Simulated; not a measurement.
# HNi2MgPdMn3N, a composed functional: a self-consistent calculation at fixed positions

Program: an electronic-structure code (development build), plane waves with its own PAW datasets. The cell is a stack of two films. It was generated, and needn't be a real material.

## Input

Lengths are in Å, energies in eV and positions fractional. Keys for the starting density, mixing and convergence are left out.

```yaml
crystal:
  lattice:
    - [4.61921, 0.024172, 0.008542]
    - [-0.020131, -3.821695, 0.013008]
    - [0.011305, -0.020671, 6.317175]
  atoms:
    - { symbol: H, position: [0.387097, 0.700067, 0.167033] }
    - { symbol: Ni, position: [0.126412, 0.167927, 0.169043] }
    - { symbol: Ni, position: [0.627274, 0.168052, 0.178561] }
    - { symbol: Mg, position: [0.851289, 0.677519, 0.171358] }
    - { symbol: Pd, position: [0.800936, 0.936798, 0.550033] }
    - { symbol: Mn, position: [0.815275, 0.423354, 0.836347] }
    - { symbol: Mn, position: [0.300177, 0.430615, 0.532571] }
    - { symbol: Mn, position: [0.27497, 0.937866, 0.844543] }
    - { symbol: "N", position: [0.311186, 0.447942, 0.855025] }
kpoints:
  mp_grid: { grid: [4, 5, 3], shift: [0.5, 0.5, 0.5] }
magnetization:
  spin_polarized: false
scf:
  occupations: { method: fermi_dirac, width: 0.1472 }
  lower_state_search: "off"
hamiltonian:
  pseudopotentials: { kind: paw }
  xc: { exchange: { slater: 0.89, b88: 0.11 }, correlation: pbesol }
basis:
  ecutwfc: 420
```

## Result

- Free energy: -32104.3015 eV per cell, -3567.1446 eV per atom (its zero depends on the PAW datasets)
- Energy extrapolated to zero smearing: -32103.7780 eV per cell
- Valence electrons: 115
- k-points at the start of the run: 30
- Spin: not polarised

Electrons near each atom are the smooth valence density's integral over a sphere (radii in Å: H 0.66, Ni 1.38, Mg 1.40, Pd 1.40, Mn 1.40, N 1.02). The spheres may overlap, only waves up to 11 Å⁻¹ are summed, and the values aren't ionic charges.

| Atom | Electrons |
|---|---|
| H 1 | 0.49 |
| Ni 2 | 17.91 |
| Ni 3 | 17.92 |
| Mg 4 | 9.95 |
| Pd 5 | 17.18 |
| Mn 6 | 14.40 |
| Mn 7 | 14.23 |
| Mn 8 | 14.94 |
| N 9 | 4.78 |

Long-wave Fourier components of the smooth valence density, as its integral over the cell times exp(-iG·r), in electrons:

| h k l | d, Å | Re | Im |
|---|---|---|---|
| 0 0 1 | 6.317 | 8.86 | -4.16 |
| 1 0 0 | 4.619 | 6.76 | 3.68 |
| 0 1 0 | 3.821 | 9.91 | -20.2 |
| 1 0 1 | 3.735 | 9.57 | -3.61 |
| 1 0 -1 | 3.722 | -4.43 | -0.63 |
| 0 1 1 | 3.280 | -12.1 | -19.3 |
| 0 1 -1 | 3.260 | 16.4 | 1.46 |
| 0 0 2 | 3.159 | -10.6 | -18.1 |
| 1 -1 0 | 2.960 | 6.29 | -2.30 |
| 1 1 0 | 2.929 | -5.09 | 5.41 |
| 1 -1 -1 | 2.683 | -17.8 | -15.3 |
| 1 -1 1 | 2.677 | -15.0 | -30.7 |
| 1 1 1 | 2.665 | 10.1 | -20.4 |
| 1 1 -1 | 2.650 | -8.87 | -34.8 |

This state isn't known to be the ground state.
